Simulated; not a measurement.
# BiTa, a composed functional: a self-consistent calculation at fixed positions

Program: an electronic-structure code (development build), plane waves with its own PAW datasets. The cell is a known structure type with other elements put in, at an estimated volume. It was generated, and needn't be a real material.

## Input

Lengths are in Å, energies in eV and positions fractional. Keys for the starting density, mixing and convergence are left out.

```yaml
crystal:
  lattice:
    - [0.0, 2.944364, 2.944364]
    - [2.944364, 0.0, 2.944364]
    - [2.944364, 2.944364, 0.0]
  atoms:
    - { symbol: Bi, position: [0.0, 0.0, 0.0] }
    - { symbol: Ta, position: [0.5, 0.5, 0.5] }
kpoints:
  mp_grid: { grid: [3, 3, 3], shift: [0, 0, 0] }
magnetization:
  spin_polarized: false
scf:
  occupations: { method: fermi_dirac, width: 0.0166 }
hamiltonian:
  pseudopotentials: { kind: paw }
  xc: { exchange: pbe, correlation: pbe, exx: { coeff: 0.422 } }
basis:
  ecutwfc: 420
```

## Result

The hybrid ran on the mesh above. Its free energy and density were then corrected to a 5×5×5 mesh, by adding the change that a PBE run showed between the two meshes.

- Free energy: -22323.9562 eV per cell, -11161.9781 eV per atom (its zero depends on the PAW datasets)
- Valence electrons: 28
- k-points at the start of the run: 4
- Spin: not polarised

Electrons near each atom are the smooth valence density's integral over a sphere (radii in Å: Bi 1.40, Ta 1.40). The spheres may overlap, only waves up to 11 Å⁻¹ are summed, and the values aren't ionic charges.

| Atom | Electrons |
|---|---|
| Bi 1 | 13.07 |
| Ta 2 | 10.85 |

Long-wave Fourier components of the smooth valence density, as its integral over the cell times exp(-iG·r), in electrons:

| h k l | d, Å | Re | Im |
|---|---|---|---|
| 1 1 1 | 3.400 | 1.61 | 0.00 |
| 0 1 0 | 3.400 | 1.61 | 0.00 |
| 1 0 0 | 3.400 | 1.61 | 0.00 |
| 0 0 1 | 3.400 | 1.61 | 0.00 |
| 0 1 1 | 2.944 | 13.9 | 0.00 |
| 1 0 1 | 2.944 | 13.9 | 0.00 |
| 1 1 0 | 2.944 | 13.9 | 0.00 |
| 1 1 2 | 2.082 | 8.41 | 0.00 |
| 1 2 1 | 2.082 | 8.41 | 0.00 |
| 1 -1 0 | 2.082 | 8.41 | 0.00 |
| 2 1 1 | 2.082 | 8.41 | 0.00 |
| 0 1 -1 | 2.082 | 8.41 | 0.00 |
| 1 0 -1 | 2.082 | 8.41 | 0.00 |
| 1 2 2 | 1.776 | 0.73 | 0.00 |

A later search on this cell and these settings reached a lower state, so the state above isn't the ground state.
